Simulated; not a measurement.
# Sb4Ni2Tb2, a composed functional: a self-consistent calculation at fixed positions

Program: an electronic-structure code (development build), plane waves with its own PAW datasets. The cell is a known structure type with other elements put in, then strained and with its atoms displaced. It was generated, and needn't be a real material.

## Input

Lengths are in Å, energies in eV and positions fractional. Keys for the starting density, mixing and convergence are left out.

```yaml
crystal:
  lattice:
    - [4.560131, 0.033986, -0.001339]
    - [2.212395, -9.255065, -0.004919]
    - [0.001314, -0.002094, -4.473809]
  atoms:
    - { symbol: Sb, position: [0.483286, 0.100719, 0.733476] }
    - { symbol: Sb, position: [0.532888, 0.906558, 0.234445] }
    - { symbol: Sb, position: [0.742592, 0.501705, 0.706828] }
    - { symbol: Sb, position: [0.223048, 0.493669, 0.246386] }
    - { symbol: Ni, position: [0.310712, 0.344419, 0.715882] }
    - { symbol: Ni, position: [0.670654, 0.629477, 0.241828] }
    - { symbol: Tb, position: [0.077631, 0.796183, 0.747776] }
    - { symbol: Tb, position: [0.934107, 0.203676, 0.235971] }
kpoints:
  mp_grid: { grid: [4, 2, 4], shift: [0.0, 0.0, 0.0] }
magnetization:
  spin_polarized: false
scf:
  occupations: { method: fermi_dirac }
  lower_state_search: standard
hamiltonian:
  pseudopotentials: { kind: paw }
  xc: { exchange: r2scan, correlation: pbesol }
basis:
  ecutwfc: 500
```

## Result

- Free energy: -57662.9496 eV per cell, -7207.8687 eV per atom (its zero depends on the PAW datasets)
- Energy extrapolated to zero smearing: -57662.7534 eV per cell
- Valence electrons: 134
- k-points at the start of the run: 20
- Spin: not polarised

Electrons near each atom are the smooth valence density's integral over a sphere (radii in Å: Sb 1.40, Ni 1.38, Tb 1.40). The spheres may overlap, only waves up to 11 Å⁻¹ are summed, and the values aren't ionic charges.

| Atom | Electrons |
|---|---|
| Sb 1 | 13.33 |
| Sb 2 | 13.23 |
| Sb 3 | 13.26 |
| Sb 4 | 13.26 |
| Ni 5 | 17.90 |
| Ni 6 | 17.84 |
| Tb 7 | 16.68 |
| Tb 8 | 16.71 |

Long-wave Fourier components of the smooth valence density, as its integral over the cell times exp(-iG·r), in electrons:

| h k l | d, Å | Re | Im |
|---|---|---|---|
| 0 1 0 | 9.271 | -16.6 | -2.73 |
| 0 2 0 | 4.636 | -0.38 | -0.83 |
| 0 0 1 | 4.474 | -4.35 | -0.72 |
| 1 0 0 | 4.443 | -8.39 | -0.45 |
| 1 1 0 | 4.413 | -16.6 | -1.40 |
| 0 1 1 | 4.031 | 13.2 | 5.42 |
| 0 1 -1 | 4.028 | -4.71 | 0.92 |
| 1 -1 0 | 3.696 | 9.21 | -0.16 |
| 1 2 0 | 3.644 | 7.16 | 8.19 |
| 0 2 1 | 3.221 | -23.6 | -7.91 |
| 0 2 -1 | 3.218 | 19.8 | 3.25 |
| 1 0 1 | 3.153 | 21.9 | 0.60 |
| 1 0 -1 | 3.152 | -18.3 | 2.36 |
| 1 1 1 | 3.143 | -30.4 | -1.99 |

This state isn't known to be the ground state.
